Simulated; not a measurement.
# Si2In4S8, LDA: a self-consistent calculation at fixed positions

Program: an electronic-structure code (development build), plane waves with its own PAW datasets. The cell is a known structure type with other elements put in, at an estimated volume, with no exact symmetry. It was generated, and needn't be a real material.

## Input

Lengths are in Å, energies in eV and positions fractional. Keys for the starting density, mixing and convergence are left out.

```yaml
crystal:
  lattice:
    - [0.01590777, 5.28409347, 5.1315128]
    - [5.26066798, 0.0285517, 5.11886887]
    - [5.28650772, 5.29729027, 0.00271196]
  atoms:
    - { symbol: Si, position: [0.994609, 0.995637, 0.999834] }
    - { symbol: Si, position: [0.245398, 0.242551, 0.265949] }
    - { symbol: In, position: [0.621609, 0.61995, 0.634491] }
    - { symbol: In, position: [0.116805, 0.636252, 0.618531] }
    - { symbol: In, position: [0.627436, 0.632811, 0.12499] }
    - { symbol: In, position: [0.625534, 0.124728, 0.618726] }
    - { symbol: S, position: [0.396597, 0.392625, 0.37967] }
    - { symbol: S, position: [0.411827, 0.877261, 0.846998] }
    - { symbol: S, position: [0.369052, 0.396274, 0.835277] }
    - { symbol: S, position: [0.868623, 0.412503, 0.871069] }
    - { symbol: S, position: [0.844912, 0.389926, 0.382486] }
    - { symbol: S, position: [0.848961, 0.871439, 0.859926] }
    - { symbol: S, position: [0.390538, 0.828075, 0.390098] }
    - { symbol: S, position: [0.851937, 0.865177, 0.417615] }
kpoints:
  mp_grid: { grid: [3, 3, 3], shift: [0.0, 0.0, 0.0] }
magnetization:
  spin_polarized: false
scf:
  occupations: { method: tetrahedron }
  lower_state_search: "off"
hamiltonian:
  pseudopotentials: { kind: paw }
  xc: lda
basis:
  ecutwfc: 420
```

## Result

- Free energy: -30004.8062 eV per cell, -2143.2004 eV per atom (its zero depends on the PAW datasets)
- Valence electrons: 108
- k-points at the start of the run: 14
- Spin: not polarised

Electrons near each atom are the smooth valence density's integral over a sphere (radii in Å: Si 1.40, In 1.40, S 1.32). The spheres may overlap, only waves up to 11 Å⁻¹ are summed, and the values aren't ionic charges.

| Atom | Electrons |
|---|---|
| Si 1 | 2.96 |
| Si 2 | 2.97 |
| In 3 | 11.73 |
| In 4 | 11.80 |
| In 5 | 11.81 |
| In 6 | 11.83 |
| S 7 | 5.47 |
| S 8 | 5.47 |
| S 9 | 5.42 |
| S 10 | 5.45 |
| S 11 | 5.46 |
| S 12 | 5.52 |
| S 13 | 5.51 |
| S 14 | 5.50 |

Long-wave Fourier components of the smooth valence density, as its integral over the cell times exp(-iG·r), in electrons:

| h k l | d, Å | Re | Im |
|---|---|---|---|
| 1 1 1 | 6.046 | -16.7 | -16.6 |
| 0 0 1 | 6.042 | -16.6 | 16.0 |
| 1 0 0 | 6.022 | -15.7 | 16.5 |
| 0 1 0 | 6.003 | -15.1 | 16.7 |
| 1 0 1 | 5.276 | 0.48 | 0.18 |
| 0 1 1 | 5.266 | -0.98 | 0.33 |
| 1 1 0 | 5.124 | -0.80 | 0.03 |
| 1 1 2 | 3.742 | 4.07 | 1.70 |
| 1 -1 0 | 3.712 | 3.80 | 0.61 |
| 2 1 1 | 3.681 | 3.97 | -0.38 |
| 1 0 -1 | 3.676 | 3.87 | 0.43 |
| 0 1 -1 | 3.670 | 3.83 | -0.76 |
| 1 2 1 | 3.669 | 4.08 | -1.89 |
| 2 1 2 | 3.181 | 11.7 | -12.8 |

This state isn't known to be the ground state.
